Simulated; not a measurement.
# P2Ir2Ba, a composed functional: a self-consistent calculation at fixed positions

Program: an electronic-structure code (development build), plane waves with its own PAW datasets. The cell matches entry 1531850 of the Crystallography Open Database, at 1.044 times its volume per atom.

## Input

Lengths are in Å, energies in eV and positions fractional. Keys for the starting density, mixing and convergence are left out.

```yaml
crystal:
  lattice:
    - [0.0, 4.003318, 0.0]
    - [4.003318, 0.0, 0.0]
    - [2.001659, 2.001659, -6.377308]
  atoms:
    - { symbol: P, position: [0.3523, 0.3523, 0.2954], spin: 0.0 }
    - { symbol: P, position: [0.6477, 0.6477, 0.7046], spin: 0.0 }
    - { symbol: Ir, position: [0.75, 0.25, 0.5], spin: 1.0 }
    - { symbol: Ir, position: [0.25, 0.75, 0.5], spin: 1.0 }
    - { symbol: Ba, position: [0.0, 0.0, 0.0], spin: 0.0 }
kpoints:
  mp_grid: { grid: [3, 3, 2], shift: [0, 0, 0] }
magnetization:
  spin_polarized: true
scf:
  occupations: { method: gaussian, width: 0.1602 }
hamiltonian:
  pseudopotentials: { kind: paw }
  xc: { exchange: pbe, correlation: pbe, exx: { coeff: 0.051 } }
basis:
  ecutwfc: 420
```

## Result

The hybrid ran on the mesh above. Its free energy and density were then corrected to a 5×5×3 mesh, by adding the change that a PBE run showed between the two meshes.

- Free energy: -31336.5069 eV per cell, -6267.3014 eV per atom (its zero depends on the PAW datasets)
- Valence electrons: 54
- k-points at the start of the run: 8
- Spin: collinear, with every site's spin moment under 0.01 μB

Electrons near each atom are the smooth valence density's integral over a sphere (radii in Å: P 1.39, Ir 1.40, Ba 1.40). The spheres may overlap, only waves up to 11 Å⁻¹ are summed, and the values aren't ionic charges.

| Atom | Electrons |
|---|---|
| P 1 | 5.01 |
| P 2 | 5.01 |
| Ir 3 | 16.23 |
| Ir 4 | 16.23 |
| Ba 5 | 7.38 |

Long-wave Fourier components of the smooth valence density, as its integral over the cell times exp(-iG·r), in electrons:

| h k l | d, Å | Re | Im |
|---|---|---|---|
| 0 0 1 | 6.377 | -24.6 | 0.00 |
| 0 1 0 | 3.820 | 1.70 | 0.00 |
| 0 1 1 | 3.820 | 1.69 | 0.00 |
| 1 0 0 | 3.820 | 1.70 | 0.00 |
| 1 0 1 | 3.820 | 1.69 | 0.00 |
| 0 0 2 | 3.189 | 21.2 | 0.00 |
| 0 1 2 | 2.915 | 6.18 | 0.00 |
| 0 1 -1 | 2.915 | 6.19 | 0.00 |
| 1 0 2 | 2.915 | 6.18 | 0.00 |
| 1 0 -1 | 2.915 | 6.19 | 0.00 |
| 1 1 1 | 2.831 | -12.6 | 0.00 |
| 1 -1 0 | 2.831 | -12.6 | 0.00 |
| 1 1 0 | 2.587 | 18.7 | 0.00 |
| 1 1 2 | 2.587 | 18.8 | 0.00 |

This state isn't known to be the ground state.
